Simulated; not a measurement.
# Bi2K2F12, a composed functional: a self-consistent calculation at fixed positions

Program: an electronic-structure code (development build), plane waves with its own PAW datasets. The cell is a known structure type with other elements put in, at an estimated volume, with no exact symmetry. It was generated, and needn't be a real material.

## Input

Lengths are in Å, energies in eV and positions fractional. Keys for the starting density, mixing and convergence are left out.

```yaml
crystal:
  lattice:
    - [5.29208811, 0.09500614, -0.00476127]
    - [0.09500614, 5.40180369, 0.01801678]
    - [-0.00913517, 0.03457156, 10.31718464]
  atoms:
    - { symbol: Bi, position: [0.018085, 0.008295, 0.263505] }
    - { symbol: Bi, position: [0.989541, 0.970871, 0.756434] }
    - { symbol: K, position: [0.504752, 0.568395, 0.984968] }
    - { symbol: K, position: [0.472896, 0.503944, 0.491152] }
    - { symbol: F, position: [0.248579, 0.686566, 0.248355] }
    - { symbol: F, position: [0.731062, 0.719112, 0.763547] }
    - { symbol: F, position: [0.743344, 0.317891, 0.257532] }
    - { symbol: F, position: [0.319582, 0.269599, 0.736868] }
    - { symbol: F, position: [0.320679, 0.154346, 0.083285] }
    - { symbol: F, position: [0.123034, 0.703513, 0.91031] }
    - { symbol: F, position: [0.755879, 0.847779, 0.098116] }
    - { symbol: F, position: [0.863067, 0.266101, 0.911823] }
    - { symbol: F, position: [0.727347, 0.120368, 0.607791] }
    - { symbol: F, position: [0.900031, 0.729342, 0.362762] }
    - { symbol: F, position: [0.265642, 0.88808, 0.602447] }
    - { symbol: F, position: [0.094595, 0.307099, 0.377819] }
kpoints:
  mp_grid: { grid: [4, 4, 2], shift: [0.5, 0.5, 0.5] }
magnetization:
  spin_polarized: false
scf:
  occupations: { method: fermi_dirac, width: 0.0172 }
  lower_state_search: "off"
hamiltonian:
  pseudopotentials: { kind: paw }
  xc: { exchange: { pbe: 0.5, b88: 0.5 }, correlation: pbesol }
basis:
  ecutwfc: 420
```

## Result

- Free energy: -37680.1190 eV per cell, -2355.0074 eV per atom (its zero depends on the PAW datasets)
- Energy extrapolated to zero smearing: -37680.1179 eV per cell
- Valence electrons: 132
- k-points at the start of the run: 16
- Spin: not polarised

Electrons near each atom are the smooth valence density's integral over a sphere (radii in Å: Bi 1.40, K 1.40, F 0.96). The spheres may overlap, only waves up to 11 Å⁻¹ are summed, and the values aren't ionic charges.

| Atom | Electrons |
|---|---|
| Bi 1 | 12.78 |
| Bi 2 | 12.60 |
| K 3 | 7.92 |
| K 4 | 7.81 |
| F 5 | 6.63 |
| F 6 | 6.69 |
| F 7 | 6.60 |
| F 8 | 6.54 |
| F 9 | 6.51 |
| F 10 | 6.60 |
| F 11 | 6.57 |
| F 12 | 6.54 |
| F 13 | 6.60 |
| F 14 | 6.71 |
| F 15 | 6.61 |
| F 16 | 6.65 |

Long-wave Fourier components of the smooth valence density, as its integral over the cell times exp(-iG·r), in electrons:

| h k l | d, Å | Re | Im |
|---|---|---|---|
| 0 0 1 | 10.317 | 2.25 | -1.38 |
| 0 1 0 | 5.399 | 13.3 | 4.34 |
| 1 0 0 | 5.290 | 20.2 | 0.17 |
| 0 0 2 | 5.159 | -20.6 | 5.48 |
| 0 1 1 | 4.797 | -2.32 | 9.56 |
| 0 1 -1 | 4.771 | 0.00 | -1.63 |
| 1 0 -1 | 4.711 | 0.48 | 9.10 |
| 1 0 1 | 4.703 | -2.74 | -3.13 |
| 1 1 0 | 3.847 | 24.3 | 5.02 |
| 0 1 2 | 3.742 | -20.7 | -20.2 |
| 0 1 -2 | 3.717 | -16.7 | 19.1 |
| 1 -1 0 | 3.713 | 23.7 | -2.12 |
| 1 0 -2 | 3.697 | -23.2 | -23.8 |
| 1 0 2 | 3.689 | -26.7 | 19.0 |

This state isn't known to be the ground state.
